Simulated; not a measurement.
# B2Ca2N2, CAM-B3LYP: a self-consistent calculation at fixed positions

Program: an electronic-structure code (development build), plane waves with its own PAW datasets. The cell is a known structure type with other elements put in, at an estimated volume. It was generated, and needn't be a real material.

## Input

Lengths are in Å, energies in eV and positions fractional. Keys for the starting density, mixing and convergence are left out.

```yaml
crystal:
  lattice:
    - [3.268693, 0.0, 0.0]
    - [0.0, 3.268693, 0.0]
    - [0.0, 0.0, 6.920106]
  atoms:
    - { symbol: B, position: [0.0, 0.5, 0.0839] }
    - { symbol: B, position: [0.5, 0.0, 0.9161] }
    - { symbol: Ca, position: [0.0, 0.5, 0.6503] }
    - { symbol: Ca, position: [0.5, 0.0, 0.3497] }
    - { symbol: "N", position: [0.0, 0.5, 0.33] }
    - { symbol: "N", position: [0.5, 0.0, 0.67] }
kpoints:
  mp_grid: { grid: [4, 4, 2], shift: [0, 0, 0] }
magnetization:
  spin_polarized: false
scf:
  occupations: { method: gaussian, width: 0.0374 }
hamiltonian:
  pseudopotentials: { kind: paw }
  xc: cam_b3lyp
basis:
  ecutwfc: 420
```

## Result

The hybrid ran on the mesh above. Its free energy and density were then corrected to a 6×6×3 mesh, by adding the change that a BLYP run showed between the two meshes.

- Free energy: -4729.0212 eV per cell, -788.1702 eV per atom (its zero depends on the PAW datasets)
- Valence electrons: 36
- k-points at the start of the run: 12
- Spin: not polarised

Electrons near each atom are the smooth valence density's integral over a sphere (radii in Å: B 1.15, Ca 1.40, N 1.02). The spheres may overlap, only waves up to 11 Å⁻¹ are summed, and the values aren't ionic charges.

| Atom | Electrons |
|---|---|
| B 1 | 2.39 |
| B 2 | 2.39 |
| Ca 3 | 8.95 |
| Ca 4 | 8.95 |
| N 5 | 5.00 |
| N 6 | 5.00 |

Long-wave Fourier components of the smooth valence density, as its integral over the cell times exp(-iG·r), in electrons:

| h k l | d, Å | Re | Im |
|---|---|---|---|
| 0 0 1 | 6.920 | -10.4 | 0.00 |
| 0 0 2 | 3.460 | -6.57 | 0.00 |
| 0 1 1 | 2.956 | 0.00 | -1.84 |
| 0 1 -1 | 2.956 | 0.00 | 1.84 |
| 1 0 1 | 2.956 | 0.00 | 1.84 |
| 1 0 -1 | 2.956 | 0.00 | -1.84 |
| 0 1 2 | 2.376 | 0.00 | 5.01 |
| 0 1 -2 | 2.376 | 0.00 | -5.01 |
| 1 0 2 | 2.376 | 0.00 | -5.01 |
| 1 0 -2 | 2.376 | 0.00 | 5.01 |
| 1 1 0 | 2.311 | -15.5 | 0.00 |
| 1 -1 0 | 2.311 | -15.5 | 0.00 |
| 0 0 3 | 2.307 | 14.1 | 0.00 |
| 1 1 1 | 2.192 | 6.14 | 0.00 |

This state isn't known to be the ground state.
